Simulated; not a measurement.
# YB2Bi3, PBE: a self-consistent calculation at fixed positions

Program: an electronic-structure code (development build), plane waves with its own PAW datasets. The cell is a known structure type with other elements put in, then strained and with its atoms displaced. It was generated, and needn't be a real material.

## Input

Lengths are in Å, energies in eV and positions fractional. Keys for the starting density, mixing and convergence are left out.

```yaml
crystal:
  lattice:
    - [6.49918, 0.046351, 0.123155]
    - [-3.209449, 5.647498, -0.021112]
    - [0.068037, 0.025814, 3.542562]
  atoms:
    - { symbol: "Y", position: [0.991975, 0.986584, 0.99659] }
    - { symbol: B, position: [0.33481, 0.664508, 0.981556] }
    - { symbol: B, position: [0.668326, 0.338197, 0.009904] }
    - { symbol: Bi, position: [0.497525, 0.994455, 0.506137] }
    - { symbol: Bi, position: [0.498533, 0.506461, 0.503375] }
    - { symbol: Bi, position: [0.006888, 0.501477, 0.493901] }
kpoints:
  mp_grid: { grid: [3, 3, 5], shift: [0.0, 0.5, 0.5] }
magnetization:
  spin_polarized: false
scf:
  occupations: { method: fermi_dirac }
  lower_state_search: "off"
hamiltonian:
  pseudopotentials: { kind: paw }
  xc: pbe
basis:
  ecutwfc: 420
```

## Result

- Free energy: -41345.0313 eV per cell, -6890.8386 eV per atom (its zero depends on the PAW datasets)
- Energy extrapolated to zero smearing: -41344.9821 eV per cell
- Valence electrons: 62
- k-points at the start of the run: 23
- Spin: not polarised

Electrons near each atom are the smooth valence density's integral over a sphere (radii in Å: Y 1.40, B 1.15, Bi 1.40). The spheres may overlap, only waves up to 11 Å⁻¹ are summed, and the values aren't ionic charges.

| Atom | Electrons |
|---|---|
| Y 1 | 8.75 |
| B 2 | 2.61 |
| B 3 | 2.51 |
| Bi 4 | 12.90 |
| Bi 5 | 12.93 |
| Bi 6 | 12.90 |

Long-wave Fourier components of the smooth valence density, as its integral over the cell times exp(-iG·r), in electrons:

| h k l | d, Å | Re | Im |
|---|---|---|---|
| 1 0 0 | 5.670 | -6.16 | -0.36 |
| 0 1 0 | 5.670 | -6.25 | 1.77 |
| 1 -1 0 | 5.603 | -6.05 | 0.96 |
| 0 0 1 | 3.540 | -18.2 | 0.42 |
| 1 1 0 | 3.287 | 0.23 | 0.48 |
| 2 -1 0 | 3.248 | 0.26 | 0.19 |
| 1 -2 0 | 3.248 | 0.23 | -1.18 |
| 1 0 1 | 3.059 | 12.0 | 0.10 |
| 1 -1 1 | 3.029 | 11.5 | -0.75 |
| 0 1 1 | 3.022 | 11.3 | 0.30 |
| 0 1 -1 | 2.984 | 11.7 | -0.71 |
| 1 -1 -1 | 2.959 | 11.6 | -1.19 |
| 1 0 -1 | 2.950 | 11.2 | 1.47 |
| 2 0 0 | 2.835 | 25.8 | 0.28 |

This state isn't known to be the ground state.
